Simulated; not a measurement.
# Bi5Ca4, r2SCAN: a self-consistent calculation at fixed positions

Program: an electronic-structure code (development build), plane waves with its own PAW datasets. The system is an isolated atom, molecule or cluster in a periodic box.

## Input

Lengths are in Å, energies in eV and positions fractional. Keys for the starting density, mixing and convergence are left out.

```yaml
crystal:
  lattice:
    - [13.166923, 0.0, 0.0]
    - [0.0, 13.166923, 0.0]
    - [0.0, 0.0, 13.166923]
  atoms:
    - { symbol: Bi, position: [0.650204988, 0.349795012, 0.349795012] }
    - { symbol: Bi, position: [0.349795012, 0.650204988, 0.349795012] }
    - { symbol: Bi, position: [0.349795012, 0.349795012, 0.650204988] }
    - { symbol: Bi, position: [0.5, 0.5, 0.5] }
    - { symbol: Bi, position: [0.650204988, 0.650204988, 0.650204988] }
    - { symbol: Ca, position: [0.349795012, 0.349795012, 0.349795012] }
    - { symbol: Ca, position: [0.650204988, 0.650204988, 0.349795012] }
    - { symbol: Ca, position: [0.650204988, 0.349795012, 0.650204988] }
    - { symbol: Ca, position: [0.349795012, 0.650204988, 0.650204988] }
kpoints:
  mp_grid: { grid: [1, 1, 1], shift: [0.0, 0.0, 0.0] }
magnetization:
  spin_polarized: false
scf:
  occupations: { method: fermi_dirac }
  lower_state_search: "off"
hamiltonian:
  pseudopotentials: { kind: paw }
  xc: r2scan
basis:
  ecutwfc: 500
```

## Result

- Free energy: -69335.2526 eV per cell, -7703.9170 eV per atom (its zero depends on the PAW datasets)
- Energy extrapolated to zero smearing: -69335.0993 eV per cell
- Valence electrons: 115
- k-points at the start of the run: 1
- Spin: not polarised

Electrons near each atom are the smooth valence density's integral over a sphere (radii in Å: Bi 1.40, Ca 1.40). The spheres may overlap, only waves up to 11 Å⁻¹ are summed, and the values aren't ionic charges.

| Atom | Electrons |
|---|---|
| Bi 1 | 12.71 |
| Bi 2 | 12.71 |
| Bi 3 | 12.71 |
| Bi 4 | 12.75 |
| Bi 5 | 12.71 |
| Ca 6 | 8.19 |
| Ca 7 | 8.19 |
| Ca 8 | 8.19 |
| Ca 9 | 8.19 |

Long-wave Fourier components of the smooth valence density, as its integral over the cell times exp(-iG·r), in electrons:

| h k l | d, Å | Re | Im |
|---|---|---|---|
| 0 0 1 | 13.167 | -71.0 | 0.00 |
| 0 1 0 | 13.167 | -71.0 | 0.00 |
| 1 0 0 | 13.167 | -71.0 | 0.00 |
| 0 1 1 | 9.310 | 45.7 | 0.00 |
| 0 1 -1 | 9.310 | 45.7 | 0.00 |
| 1 0 1 | 9.310 | 45.7 | 0.00 |
| 1 0 -1 | 9.310 | 45.7 | 0.00 |
| 1 1 0 | 9.310 | 45.7 | 0.00 |
| 1 -1 0 | 9.310 | 45.7 | 0.00 |
| 1 1 1 | 7.602 | -31.3 | -11.3 |
| 1 1 -1 | 7.602 | -31.3 | 11.3 |
| 1 -1 1 | 7.602 | -31.3 | 11.3 |
| 1 -1 -1 | 7.602 | -31.3 | -11.3 |
| 0 0 2 | 6.583 | -12.8 | 0.00 |

This state isn't known to be the ground state.
